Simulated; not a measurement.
# In2HoCo, a composed functional: a self-consistent calculation at fixed positions

Program: an electronic-structure code (development build), plane waves with its own PAW datasets. The cell is a known structure type with other elements put in, then strained and with its atoms displaced. It was generated, and needn't be a real material.

## Input

Lengths are in Å, energies in eV and positions fractional. Keys for the starting density, mixing and convergence are left out.

```yaml
crystal:
  lattice:
    - [1.93547, 3.294596, -0.052883]
    - [-1.959707, 3.308589, -0.06613]
    - [-1.926684, 0.978137, 6.912104]
  atoms:
    - { symbol: In, position: [0.183301, 0.59282, 0.709155] }
    - { symbol: In, position: [0.750624, 0.486761, 0.273194] }
    - { symbol: Ho, position: [0.497801, 0.005408, 0.477775] }
    - { symbol: Co, position: [0.985967, 0.992764, 0.979347] }
kpoints:
  mp_grid: { grid: [6, 6, 3], shift: [0.0, 0.0, 0.0] }
magnetization:
  spin_polarized: false
scf:
  occupations: { method: fermi_dirac }
  lower_state_search: "off"
hamiltonian:
  pseudopotentials: { kind: paw }
  xc: { exchange: { slater: 0.71, pbe: 0.29 }, correlation: pbe }
basis:
  ecutwfc: 420
```

## Result

- Free energy: -27079.5254 eV per cell, -6769.8813 eV per atom (its zero depends on the PAW datasets)
- Energy extrapolated to zero smearing: -27079.1271 eV per cell
- Valence electrons: 64
- k-points at the start of the run: 56
- Spin: not polarised

Electrons near each atom are the smooth valence density's integral over a sphere (radii in Å: In 1.40, Ho 1.40, Co 1.39). The spheres may overlap, only waves up to 11 Å⁻¹ are summed, and the values aren't ionic charges.

| Atom | Electrons |
|---|---|
| In 1 | 11.66 |
| In 2 | 11.71 |
| Ho 3 | 19.41 |
| Co 4 | 16.02 |

Long-wave Fourier components of the smooth valence density, as its integral over the cell times exp(-iG·r), in electrons:

| h k l | d, Å | Re | Im |
|---|---|---|---|
| 0 0 1 | 6.935 | -7.61 | -0.83 |
| 0 0 2 | 3.467 | 11.9 | 5.87 |
| 0 1 1 | 3.309 | -3.49 | 1.19 |
| 1 0 0 | 3.295 | 2.08 | 1.67 |
| 1 1 0 | 3.278 | 0.63 | 1.97 |
| 0 1 0 | 3.225 | 12.5 | 3.89 |
| 1 0 -1 | 3.196 | 11.2 | -4.76 |
| 1 1 1 | 3.113 | 10.6 | 4.79 |
| 1 1 -1 | 2.834 | 38.4 | -3.34 |
| 1 0 1 | 2.797 | 36.8 | 7.91 |
| 0 1 2 | 2.794 | 37.8 | 4.81 |
| 0 1 -1 | 2.648 | 6.01 | -0.91 |
| 1 0 -2 | 2.623 | 2.17 | 1.48 |
| 1 1 2 | 2.541 | 2.55 | 1.56 |

This state isn't known to be the ground state.
